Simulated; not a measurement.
# BCeRh3, HSE06: a self-consistent calculation at fixed positions

Program: an electronic-structure code (development build), plane waves with its own PAW datasets. The cell matches entry 1511033 of the Crystallography Open Database, at 0.972 times its volume per atom.

## Input

Lengths are in Å, energies in eV and positions fractional. Keys for the starting density, mixing and convergence are left out.

```yaml
crystal:
  lattice:
    - [4.17297469, 0.0, 0.0]
    - [0.0, 4.17297469, 0.0]
    - [0.0, 0.0, 4.17297469]
  atoms:
    - { symbol: B, position: [0.5, 0.5, 0.5], spin: 0.0 }
    - { symbol: Ce, position: [0.0, 0.0, 0.0], spin: 1.0 }
    - { symbol: Rh, position: [0.0, 0.5, 0.5], spin: -1.0 }
    - { symbol: Rh, position: [0.5, 0.0, 0.5], spin: 1.0 }
    - { symbol: Rh, position: [0.5, 0.5, 0.0], spin: -1.0 }
kpoints:
  mp_grid: { grid: [4, 4, 4], shift: [0, 0, 0] }
magnetization:
  spin_polarized: true
scf:
  occupations: { method: fermi_dirac }
hamiltonian:
  pseudopotentials: { kind: paw }
  xc: hse06
basis:
  ecutwfc: 420
```

## Result

- Free energy: -25953.6023 eV per cell, -5190.7205 eV per atom (its zero depends on the PAW datasets)
- Energy extrapolated to zero smearing: -25953.5632 eV per cell
- Valence electrons: 66
- k-points at the start of the run: 18
- Spin: collinear
- Total spin moment of the cell: about 0.6 μB

Electrons near each atom are the smooth valence density's integral over a sphere (radii in Å: B 1.15, Ce 1.40, Rh 1.40). The spheres may overlap, only waves up to 11 Å⁻¹ are summed, and the values aren't ionic charges. The spin moments are the program's own, from other spheres that don't overlap.

| Atom | Electrons | Spin moment, μB |
|---|---|---|
| B 1 | 3.43 | 0.01 |
| Ce 2 | 9.45 | 0.81 |
| Rh 3 | 16.60 | -0.10 |
| Rh 4 | 16.60 | -0.07 |
| Rh 5 | 16.60 | -0.10 |

Long-wave Fourier components of the smooth valence density, as its integral over the cell times exp(-iG·r), in electrons:

| h k l | d, Å | Re | Im |
|---|---|---|---|
| 0 0 1 | 4.173 | -8.18 | 0.00 |
| 0 1 0 | 4.173 | -8.18 | 0.00 |
| 1 0 0 | 4.173 | -8.18 | 0.00 |
| 0 1 1 | 2.951 | -4.92 | 0.00 |
| 0 1 -1 | 2.951 | -4.92 | 0.00 |
| 1 0 1 | 2.951 | -4.92 | 0.00 |
| 1 0 -1 | 2.951 | -4.92 | 0.00 |
| 1 1 0 | 2.951 | -4.92 | 0.00 |
| 1 -1 0 | 2.951 | -4.92 | 0.00 |
| 1 1 1 | 2.409 | 27.7 | 0.00 |
| 1 1 -1 | 2.409 | 27.7 | 0.00 |
| 1 -1 1 | 2.409 | 27.7 | 0.00 |
| 1 -1 -1 | 2.409 | 27.7 | 0.00 |
| 0 0 2 | 2.087 | 23.6 | 0.00 |

This state isn't known to be the ground state. A hybrid can settle in a wrong state on a partly filled d or f shell, so these values are doubtful.
